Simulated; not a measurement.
# Cu4F8, PBE +U: a self-consistent calculation at fixed positions

Program: an electronic-structure code (development build), plane waves with its own PAW datasets. The cell matches entry 1533167 of the Crystallography Open Database, at 1.007 times its volume per atom.

## Input

Lengths are in Å, energies in eV and positions fractional. Keys for the starting density, mixing and convergence are left out.

```yaml
crystal:
  lattice:
    - [3.31640316, 4.57922214, 0.0]
    - [3.31640316, -4.57922214, 0.0]
    - [-2.77664827, 0.0, 4.60109095]
  atoms:
    - { symbol: Cu, position: [0.0, 0.0, 0.0] }
    - { symbol: Cu, position: [0.5, 0.5, 0.0] }
    - { symbol: Cu, position: [0.25, 0.75, 0.5] }
    - { symbol: Cu, position: [0.75, 0.25, 0.5] }
    - { symbol: F, position: [0.2763, 0.9795, 0.2951] }
    - { symbol: F, position: [0.7763, 0.4795, 0.2951] }
    - { symbol: F, position: [0.2705, 0.4737, 0.2049] }
    - { symbol: F, position: [0.7705, 0.9737, 0.2049] }
    - { symbol: F, position: [0.2237, 0.5205, 0.7049] }
    - { symbol: F, position: [0.7237, 0.0205, 0.7049] }
    - { symbol: F, position: [0.2295, 0.0263, 0.7951] }
    - { symbol: F, position: [0.7295, 0.5263, 0.7951] }
  symmetry: { detect: false, time_reversal: true }
kpoints:
  mp_grid: { grid: [4, 4, 4], shift: [0.5, 0.5, 0.5] }
magnetization:
  spin_polarized: true
scf:
  occupations: { method: fermi_dirac }
  lower_state_search: "off"
hamiltonian:
  pseudopotentials: { kind: paw }
  xc: pbe
  hubbard:
    projectors: all-electron-ortho-atomic
    sites: [{ species: Cu, l: d, u: 7.65, j: 0.92 }]
basis:
  ecutwfc: 420
```

## Result

- Free energy: -32959.9863 eV per cell, -2746.6655 eV per atom (its zero depends on the PAW datasets)
- Energy extrapolated to zero smearing: -32959.9863 eV per cell
- Valence electrons: 132
- k-points at the start of the run: 32
- Spin: collinear
- Total spin moment of the cell: about 0.0 μB

Electrons near each atom are the smooth valence density's integral over a sphere (radii in Å: Cu 1.40, F 0.96). The spheres may overlap, only waves up to 11 Å⁻¹ are summed, and the values aren't ionic charges. The spin moments are the program's own, from other spheres that don't overlap.

| Atom | Electrons | Spin moment, μB |
|---|---|---|
| Cu 1 | 18.77 | -0.79 |
| Cu 2 | 18.77 | -0.79 |
| Cu 3 | 18.77 | 0.79 |
| Cu 4 | 18.77 | 0.79 |
| F 5 | 6.73 | 0.00 |
| F 6 | 6.73 | 0.00 |
| F 7 | 6.73 | 0.00 |
| F 8 | 6.73 | 0.00 |
| F 9 | 6.73 | 0.00 |
| F 10 | 6.73 | 0.00 |
| F 11 | 6.73 | 0.00 |
| F 12 | 6.73 | 0.00 |

Long-wave Fourier components of the smooth valence density, as its integral over the cell times exp(-iG·r), in electrons:

| h k l | d, Å | Re | Im |
|---|---|---|---|
| 1 -1 1 | 3.246 | 62.8 | 0.00 |
| 1 -1 -1 | 3.246 | 62.8 | 0.00 |
| 1 1 0 | 2.839 | 54.4 | 0.00 |
| 0 2 -1 | 2.674 | 42.9 | 0.00 |
| 2 0 -1 | 2.674 | 42.9 | 0.00 |
| 1 1 -2 | 2.542 | 33.1 | 0.00 |
| 0 2 0 | 2.413 | 36.2 | 0.00 |
| 2 0 0 | 2.413 | -36.2 | 0.00 |
| 0 0 2 | 2.300 | 19.4 | 0.00 |
| 2 -2 0 | 2.290 | 19.8 | 0.00 |
| 0 2 -2 | 2.222 | -29.3 | 0.00 |
| 2 0 -2 | 2.222 | 29.3 | 0.00 |
| 1 -1 2 | 2.056 | 17.0 | 0.00 |
| 1 -1 -2 | 2.056 | -17.0 | 0.00 |

This state isn't known to be the ground state.
